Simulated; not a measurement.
# Re, r2SCAN: a self-consistent calculation at fixed positions

Program: an electronic-structure code (development build), plane waves with its own PAW datasets. The system is an isolated atom, molecule or cluster in a periodic box.

## Input

Lengths are in Å, energies in eV and positions fractional. Keys for the starting density, mixing and convergence are left out.

```yaml
crystal:
  lattice:
    - [8.165175, 0.0, 0.0]
    - [0.0, 7.535955, 0.0]
    - [0.0, 0.0, 7.962282]
  atoms:
    - { symbol: Re, position: [0.5, 0.5, 0.5], spin: 5.0 }
kpoints:
  mp_grid: { grid: [1, 1, 1], shift: [0.0, 0.0, 0.0] }
magnetization:
  spin_polarized: true
scf:
  occupations: { method: fermi_dirac, width: 0.0477 }
hamiltonian:
  pseudopotentials: { kind: paw }
  xc: r2scan
basis:
  ecutwfc: 500
```

## Result

- Free energy: -10873.3447 eV per cell, -10873.3447 eV per atom (its zero depends on the PAW datasets)
- Energy extrapolated to zero smearing: -10873.3447 eV per cell
- Valence electrons: 15
- k-points at the start of the run: 1
- Spin: collinear
- Total spin moment of the cell: about 5.0 μB

Electrons near each atom are the smooth valence density's integral over a sphere (radii in Å: Re 1.40). The spheres may overlap, only waves up to 11 Å⁻¹ are summed, and the values aren't ionic charges. The spin moments are the program's own, from other spheres that don't overlap.

| Atom | Electrons | Spin moment, μB |
|---|---|---|
| Re 1 | 12.91 | 5.03 |

Long-wave Fourier components of the smooth valence density, as its integral over the cell times exp(-iG·r), in electrons:

| h k l | d, Å | Re | Im |
|---|---|---|---|
| 1 0 0 | 8.165 | -13.6 | 0.00 |
| 0 0 1 | 7.962 | -13.5 | 0.00 |
| 0 1 0 | 7.536 | -13.3 | 0.00 |
| 1 0 1 | 5.701 | 12.3 | 0.00 |
| 1 0 -1 | 5.701 | 12.3 | 0.00 |
| 1 1 0 | 5.538 | 12.2 | 0.00 |
| 1 -1 0 | 5.538 | 12.2 | 0.00 |
| 0 1 1 | 5.473 | 12.1 | 0.00 |
| 0 1 -1 | 5.473 | 12.1 | 0.00 |
| 1 1 1 | 4.546 | -11.2 | 0.00 |
| 1 1 -1 | 4.546 | -11.2 | 0.00 |
| 1 -1 1 | 4.546 | -11.2 | 0.00 |
| 1 -1 -1 | 4.546 | -11.2 | 0.00 |
| 2 0 0 | 4.083 | 10.5 | 0.00 |

This state isn't known to be the ground state.
